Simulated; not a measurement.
# Ho2Au6, PBE +U: a self-consistent calculation at fixed positions

Program: an electronic-structure code (development build), plane waves with its own PAW datasets. The cell matches entry 1510499 of the Crystallography Open Database, at 1.018 times its volume per atom.

## Input

Lengths are in Å, energies in eV and positions fractional. Keys for the starting density, mixing and convergence are left out.

```yaml
crystal:
  lattice:
    - [6.09583656, 0.0, 0.0]
    - [0.0, 4.99553192, 0.0]
    - [0.0, 0.0, 5.11664792]
  atoms:
    - { symbol: Ho, position: [0.0, 0.0, 0.655] }
    - { symbol: Ho, position: [0.5, 0.5, 0.345] }
    - { symbol: Au, position: [0.25, 0.0, 0.155] }
    - { symbol: Au, position: [0.75, 0.0, 0.155] }
    - { symbol: Au, position: [0.75, 0.5, 0.845] }
    - { symbol: Au, position: [0.25, 0.5, 0.845] }
    - { symbol: Au, position: [0.0, 0.5, 0.345] }
    - { symbol: Au, position: [0.5, 0.0, 0.655] }
kpoints:
  mp_grid: { grid: [3, 4, 4], shift: [0.0, 0.0, 0.5] }
magnetization:
  spin_polarized: true
scf:
  occupations: { method: fermi_dirac }
hamiltonian:
  pseudopotentials: { kind: paw }
  xc: pbe
  hubbard:
    projectors: all-electron-ortho-atomic
    sites: [{ species: Ho, l: f, u_eff: 5.95 }]
basis:
  ecutwfc: 420
```

## Result

- Free energy: -101538.7786 eV per cell, -12692.3473 eV per atom (its zero depends on the PAW datasets)
- Energy extrapolated to zero smearing: -101538.7218 eV per cell
- Valence electrons: 156
- k-points at the start of the run: 24 (the crystal's symmetry wasn't imposed)
- Spin: collinear
- Total spin moment of the cell: about 8.2 μB

Electrons near each atom are the smooth valence density's integral over a sphere (radii in Å: Ho 1.40, Au 1.40). The spheres may overlap, only waves up to 11 Å⁻¹ are summed, and the values aren't ionic charges. The spin moments are the program's own, from other spheres that don't overlap.

| Atom | Electrons | Spin moment, μB |
|---|---|---|
| Ho 1 | 18.82 | 4.04 |
| Ho 2 | 18.82 | 4.04 |
| Au 3 | 17.88 | 0.00 |
| Au 4 | 17.88 | 0.00 |
| Au 5 | 17.88 | 0.00 |
| Au 6 | 17.88 | 0.00 |
| Au 7 | 17.88 | 0.00 |
| Au 8 | 17.88 | 0.00 |

Long-wave Fourier components of the smooth valence density, as its integral over the cell times exp(-iG·r), in electrons:

| h k l | d, Å | Re | Im |
|---|---|---|---|
| 0 0 1 | 5.117 | -1.75 | 0.00 |
| 1 0 1 | 3.919 | 0.00 | 2.45 |
| 1 0 -1 | 3.919 | 0.00 | -2.45 |
| 1 1 0 | 3.864 | 3.00 | 0.00 |
| 1 -1 0 | 3.864 | 3.00 | 0.00 |
| 0 1 1 | 3.574 | 0.00 | 2.41 |
| 0 1 -1 | 3.574 | 0.00 | -2.41 |
| 1 1 1 | 3.083 | -1.78 | 0.00 |
| 1 1 -1 | 3.083 | -1.78 | 0.00 |
| 1 -1 1 | 3.083 | -1.77 | 0.00 |
| 1 -1 -1 | 3.083 | -1.77 | 0.00 |
| 2 0 0 | 3.048 | 3.28 | 0.00 |
| 2 0 1 | 2.619 | -48.0 | 0.00 |
| 2 0 -1 | 2.619 | -48.0 | 0.00 |

This state isn't known to be the ground state. An open f shell has many self-consistent states, and a run often ends in a higher one.
